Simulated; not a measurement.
# SnH6K2O6, a composed functional: a self-consistent calculation at fixed positions

Program: an electronic-structure code (development build), plane waves with its own PAW datasets. The cell is strained, with displaced atoms. It was generated, and needn't be a real material.

## Input

Lengths are in Å, energies in eV and positions fractional. Keys for the starting density, mixing and convergence are left out.

```yaml
crystal:
  lattice:
    - [3.257662, 1.920806, 4.235766]
    - [-3.218192, 1.941043, 4.196595]
    - [0.037261, -3.735275, 4.160217]
  atoms:
    - { symbol: Sn, position: [0.999447, 0.002023, 0.012017] }
    - { symbol: H, position: [0.23658, 0.354967, 0.800892] }
    - { symbol: H, position: [0.809702, 0.242722, 0.351778] }
    - { symbol: H, position: [0.358707, 0.798663, 0.236435] }
    - { symbol: H, position: [0.763685, 0.647514, 0.194064] }
    - { symbol: H, position: [0.202743, 0.767847, 0.630407] }
    - { symbol: H, position: [0.643268, 0.203142, 0.762565] }
    - { symbol: K, position: [0.280768, 0.30189, 0.284322] }
    - { symbol: K, position: [0.702724, 0.717432, 0.718482] }
    - { symbol: O, position: [0.29596, 0.1753, 0.787068] }
    - { symbol: O, position: [0.795984, 0.290264, 0.172466] }
    - { symbol: O, position: [0.171321, 0.804433, 0.28962] }
    - { symbol: O, position: [0.68882, 0.826022, 0.209452] }
    - { symbol: O, position: [0.208025, 0.701767, 0.816493] }
    - { symbol: O, position: [0.819117, 0.207998, 0.689151] }
kpoints:
  mp_grid: { grid: [4, 4, 4], shift: [0.0, 0.0, 0.5] }
magnetization:
  spin_polarized: false
scf:
  occupations: { method: cold, width: 0.132 }
  lower_state_search: "off"
hamiltonian:
  pseudopotentials: { kind: paw }
  xc:
    exchange: { pbe: { weight: 1.0, kappa: 0.838, mu: 0.1499 } }
    correlation: { pbe: { weight: 1.0, beta: 0.0577 } }
basis:
  ecutwfc: 420
```

## Result

- Free energy: -12484.5794 eV per cell, -832.3053 eV per atom (its zero depends on the PAW datasets)
- Energy extrapolated to zero smearing: -12484.5794 eV per cell
- Valence electrons: 74
- k-points at the start of the run: 32
- Spin: not polarised

Electrons near each atom are the smooth valence density's integral over a sphere (radii in Å: Sn 1.40, H 0.66, K 1.40, O 0.95). The spheres may overlap, only waves up to 11 Å⁻¹ are summed, and the values aren't ionic charges.

| Atom | Electrons |
|---|---|
| Sn 1 | 12.93 |
| H 2 | 1.06 |
| H 3 | 1.04 |
| H 4 | 0.98 |
| H 5 | 1.06 |
| H 6 | 0.99 |
| H 7 | 1.11 |
| K 8 | 7.87 |
| K 9 | 7.87 |
| O 10 | 5.85 |
| O 11 | 5.91 |
| O 12 | 5.89 |
| O 13 | 5.84 |
| O 14 | 5.82 |
| O 15 | 5.84 |

Long-wave Fourier components of the smooth valence density, as its integral over the cell times exp(-iG·r), in electrons:

| h k l | d, Å | Re | Im |
|---|---|---|---|
| 1 0 0 | 5.161 | 11.7 | -0.20 |
| 0 1 0 | 5.144 | 12.4 | -0.16 |
| 0 0 1 | 5.128 | 11.9 | -0.78 |
| 1 1 0 | 4.253 | 8.72 | -0.53 |
| 1 0 1 | 4.201 | 8.18 | -1.46 |
| 1 1 1 | 4.197 | 11.5 | -1.17 |
| 0 1 1 | 4.145 | 8.02 | -0.41 |
| 0 1 -1 | 3.272 | 8.60 | 0.99 |
| 1 0 -1 | 3.253 | 8.36 | 1.15 |
| 1 -1 0 | 3.238 | 8.33 | 1.59 |
| 1 1 -1 | 2.776 | 5.49 | 0.56 |
| 2 1 1 | 2.769 | 4.44 | -1.72 |
| 1 -1 1 | 2.751 | 6.45 | -0.60 |
| 1 2 1 | 2.747 | 3.93 | -1.94 |

This state isn't known to be the ground state.
